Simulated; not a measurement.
# Co2Se6P2, PBE +U: a self-consistent calculation at fixed positions

Program: an electronic-structure code (development build), plane waves with its own PAW datasets. The cell is a known structure type with other elements put in, then strained and with its atoms displaced. It was generated, and needn't be a real material.

## Input

Lengths are in Å, energies in eV and positions fractional. Keys for the starting density, mixing and convergence are left out.

```yaml
crystal:
  lattice:
    - [6.086218, -0.052113, 0.058677]
    - [-3.08824, 5.47004, -0.001742]
    - [0.091763, -3.595825, 6.491133]
  atoms:
    - { symbol: Co, position: [0.16657, 0.293646, 0.480369], spin: 3.0 }
    - { symbol: Co, position: [0.826783, 0.669867, 0.499269], spin: -3.0 }
    - { symbol: Se, position: [0.419958, 0.194859, 0.251116] }
    - { symbol: Se, position: [0.12273, 0.483095, 0.221753] }
    - { symbol: Se, position: [0.693533, 0.756093, 0.219471] }
    - { symbol: Se, position: [0.573443, 0.836412, 0.733836] }
    - { symbol: Se, position: [0.947746, 0.526958, 0.765749] }
    - { symbol: Se, position: [0.255985, 0.125256, 0.740568] }
    - { symbol: P, position: [0.443011, 0.887327, 0.326549] }
    - { symbol: P, position: [0.551122, 0.131902, 0.671182] }
kpoints:
  mp_grid: { grid: [4, 4, 3], shift: [0.0, 0.5, 0.0] }
magnetization:
  spin_polarized: true
scf:
  occupations: { method: gaussian, width: 0.0117 }
hamiltonian:
  pseudopotentials: { kind: paw }
  xc: pbe
  hubbard:
    sites: [{ species: Co, l: d, u_eff: 5.65 }]
    projectors: all-electron-ortho-atomic
basis:
  ecutwfc: 420
```

## Result

- Free energy: -44572.5503 eV per cell, -4457.2550 eV per atom (its zero depends on the PAW datasets)
- Energy extrapolated to zero smearing: -44572.5503 eV per cell
- Valence electrons: 140
- k-points at the start of the run: 24
- Spin: collinear
- Total spin moment of the cell: about 0.0 μB

Electrons near each atom are the smooth valence density's integral over a sphere (radii in Å: Co 1.39, Se 1.40, P 1.39). The spheres may overlap, only waves up to 11 Å⁻¹ are summed, and the values aren't ionic charges. The spin moments are the program's own, from other spheres that don't overlap.

| Atom | Electrons | Spin moment, μB |
|---|---|---|
| Co 1 | 16.02 | 2.50 |
| Co 2 | 16.10 | -2.55 |
| Se 3 | 15.14 | 0.01 |
| Se 4 | 15.21 | 0.00 |
| Se 5 | 15.26 | 0.01 |
| Se 6 | 15.20 | 0.00 |
| Se 7 | 15.02 | -0.01 |
| Se 8 | 15.61 | 0.00 |
| P 9 | 5.42 | 0.00 |
| P 10 | 5.90 | 0.00 |

Long-wave Fourier components of the smooth valence density, as its integral over the cell times exp(-iG·r), in electrons:

| h k l | d, Å | Re | Im |
|---|---|---|---|
| 0 0 1 | 6.508 | -30.5 | -1.70 |
| 0 1 -1 | 5.229 | 6.68 | -8.49 |
| 1 -1 0 | 5.145 | 14.8 | -2.85 |
| 1 0 0 | 5.119 | 1.24 | -6.31 |
| 0 1 0 | 4.775 | -11.6 | 2.13 |
| 1 -1 1 | 4.715 | -7.93 | -7.11 |
| 1 0 -1 | 4.598 | -4.32 | -4.97 |
| 1 0 1 | 3.622 | -10.7 | 6.41 |
| 0 1 -2 | 3.615 | -13.4 | -1.52 |
| 1 -1 -1 | 3.585 | -22.6 | 12.8 |
| 0 0 2 | 3.254 | -43.1 | -6.24 |
| 0 1 1 | 3.189 | 0.92 | 12.6 |
| 1 -1 2 | 3.172 | 19.5 | -1.93 |
| 1 -2 1 | 3.140 | -4.98 | 0.54 |

This state isn't known to be the ground state.
